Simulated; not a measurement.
# LuS2Ag, PBE: a self-consistent calculation at fixed positions

Program: an electronic-structure code (development build), plane waves with its own PAW datasets. The cell is a known structure type with other elements put in, then strained and with its atoms displaced. It was generated, and needn't be a real material.

## Input

Lengths are in Å, energies in eV and positions fractional. Keys for the starting density, mixing and convergence are left out.

```yaml
crystal:
  lattice:
    - [1.887914, 3.288249, 0.009051]
    - [-1.865133, 3.275097, 0.021161]
    - [-0.030692, -2.15451, 7.203444]
  atoms:
    - { symbol: Lu, position: [0.563167, 0.50785, 0.516485] }
    - { symbol: S, position: [0.300289, 0.178327, 0.733232] }
    - { symbol: S, position: [0.89741, 0.72926, 0.365577] }
    - { symbol: Ag, position: [0.027438, 0.097882, 0.008475] }
kpoints:
  mp_grid: { grid: [6, 6, 3], shift: [0.5, 0.0, 0.5] }
magnetization:
  spin_polarized: false
scf:
  occupations: { method: fermi_dirac }
  lower_state_search: "off"
hamiltonian:
  pseudopotentials: { kind: paw }
  xc: pbe
basis:
  ecutwfc: 420
```

## Result

- Free energy: -24130.6930 eV per cell, -6032.6732 eV per atom (its zero depends on the PAW datasets)
- Energy extrapolated to zero smearing: -24130.6929 eV per cell
- Valence electrons: 56
- k-points at the start of the run: 54
- Spin: not polarised

Electrons near each atom are the smooth valence density's integral over a sphere (radii in Å: Lu 1.40, S 1.32, Ag 1.40). The spheres may overlap, only waves up to 11 Å⁻¹ are summed, and the values aren't ionic charges.

| Atom | Electrons |
|---|---|
| Lu 1 | 23.27 |
| S 2 | 5.41 |
| S 3 | 5.64 |
| Ag 4 | 17.77 |

Long-wave Fourier components of the smooth valence density, as the integral over the cell of the density times exp(-iG·r), in electrons:

| h k l | d, Å | Re | Im |
|---|---|---|---|
| 0 0 1 | 7.213 | -9.45 | 2.79 |
| 0 0 2 | 3.607 | 28.8 | -2.64 |
| 1 1 -1 | 3.240 | -7.32 | -2.93 |
| 1 0 0 | 3.231 | -1.90 | 3.59 |
| 0 1 0 | 3.217 | -6.13 | -6.42 |
| 1 1 0 | 3.148 | 20.3 | -15.2 |
| 1 0 -1 | 3.129 | 24.3 | -4.88 |
| 0 1 -1 | 3.102 | 24.0 | -9.11 |
| 0 1 1 | 2.797 | 29.7 | -10.1 |
| 1 0 1 | 2.796 | 28.2 | -13.4 |
| 1 1 -2 | 2.794 | 29.5 | -10.2 |
| 1 1 1 | 2.627 | -3.31 | -2.12 |
| 1 0 -2 | 2.609 | -2.07 | 2.19 |
| 0 1 -2 | 2.585 | -4.13 | -5.96 |

This state isn't known to be the ground state.
